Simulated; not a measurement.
# H7Cr2Li3, PBE: a self-consistent calculation at fixed positions

Program: an electronic-structure code (development build), plane waves with its own PAW datasets. The cell is a stack of two films. It was generated, and needn't be a real material.

## Input

Lengths are in Å, energies in eV and positions fractional. Keys for the starting density, mixing and convergence are left out.

```yaml
crystal:
  lattice:
    - [2.829228, -0.012088, -0.020183]
    - [1.425083, -2.453595, -0.015185]
    - [-0.087203, 0.025413, 12.011979]
  atoms:
    - { symbol: H, position: [0.510981, 0.975451, 0.146004] }
    - { symbol: H, position: [0.890819, 0.400788, 0.298321] }
    - { symbol: H, position: [0.853906, 0.438407, 0.049339] }
    - { symbol: H, position: [0.2406, 0.675227, 0.203347] }
    - { symbol: Cr, position: [0.222273, 0.657703, 0.101503] }
    - { symbol: Cr, position: [0.48146, 0.994672, 0.263362] }
    - { symbol: Li, position: [0.05684, 0.89428, 0.435114] }
    - { symbol: Li, position: [0.357872, 0.226488, 0.608361] }
    - { symbol: Li, position: [0.727425, 0.549829, 0.85926] }
    - { symbol: H, position: [0.821559, 0.60625, 0.527049] }
    - { symbol: H, position: [0.052208, 0.920898, 0.724493] }
    - { symbol: H, position: [0.42319, 0.288417, 0.936036] }
kpoints:
  mp_grid: { grid: [7, 7, 2], shift: [0.5, 0.5, 0.5] }
magnetization:
  spin_polarized: false
scf:
  occupations: { method: fermi_dirac }
  lower_state_search: "off"
hamiltonian:
  pseudopotentials: { kind: paw }
  xc: pbe
basis:
  ecutwfc: 420
```

## Result

- Free energy: -7477.0348 eV per cell, -623.0862 eV per atom (its zero depends on the PAW datasets)
- Energy extrapolated to zero smearing: -7476.9694 eV per cell
- Valence electrons: 44
- k-points at the start of the run: 49
- Spin: not polarised

Electrons near each atom are the smooth valence density's integral over a sphere (radii in Å: H 0.66, Cr 1.40, Li 1.40). The spheres may overlap, only waves up to 11 Å⁻¹ are summed, and the values aren't ionic charges.

| Atom | Electrons |
|---|---|
| H 1 | 0.96 |
| H 2 | 0.84 |
| H 3 | 0.76 |
| H 4 | 1.15 |
| Cr 5 | 14.73 |
| Cr 6 | 14.69 |
| Li 7 | 3.11 |
| Li 8 | 2.95 |
| Li 9 | 2.83 |
| H 10 | 0.69 |
| H 11 | 0.61 |
| H 12 | 0.64 |

Long-wave Fourier components of the smooth valence density, as its integral over the cell times exp(-iG·r), in electrons:

| h k l | d, Å | Re | Im |
|---|---|---|---|
| 0 0 1 | 12.011 | 8.02 | -20.1 |
| 0 0 2 | 6.005 | -7.37 | -9.34 |
| 0 0 3 | 4.004 | -2.93 | 1.69 |
| 0 0 4 | 3.003 | -1.21 | -7.41 |
| 1 1 0 | 2.458 | -2.74 | 3.55 |
| 0 1 0 | 2.447 | 2.74 | 7.12 |
| 1 0 0 | 2.440 | -5.70 | -8.77 |
| 1 1 -1 | 2.415 | 2.61 | -0.39 |
| 0 0 5 | 2.402 | -10.4 | -8.84 |
| 1 1 1 | 2.402 | 7.02 | 6.03 |
| 0 1 -1 | 2.400 | -11.7 | 11.1 |
| 1 0 -1 | 2.396 | 6.06 | -10.1 |
| 0 1 1 | 2.396 | -0.99 | -1.02 |
| 1 0 1 | 2.387 | -6.18 | 1.60 |

This state isn't known to be the ground state.
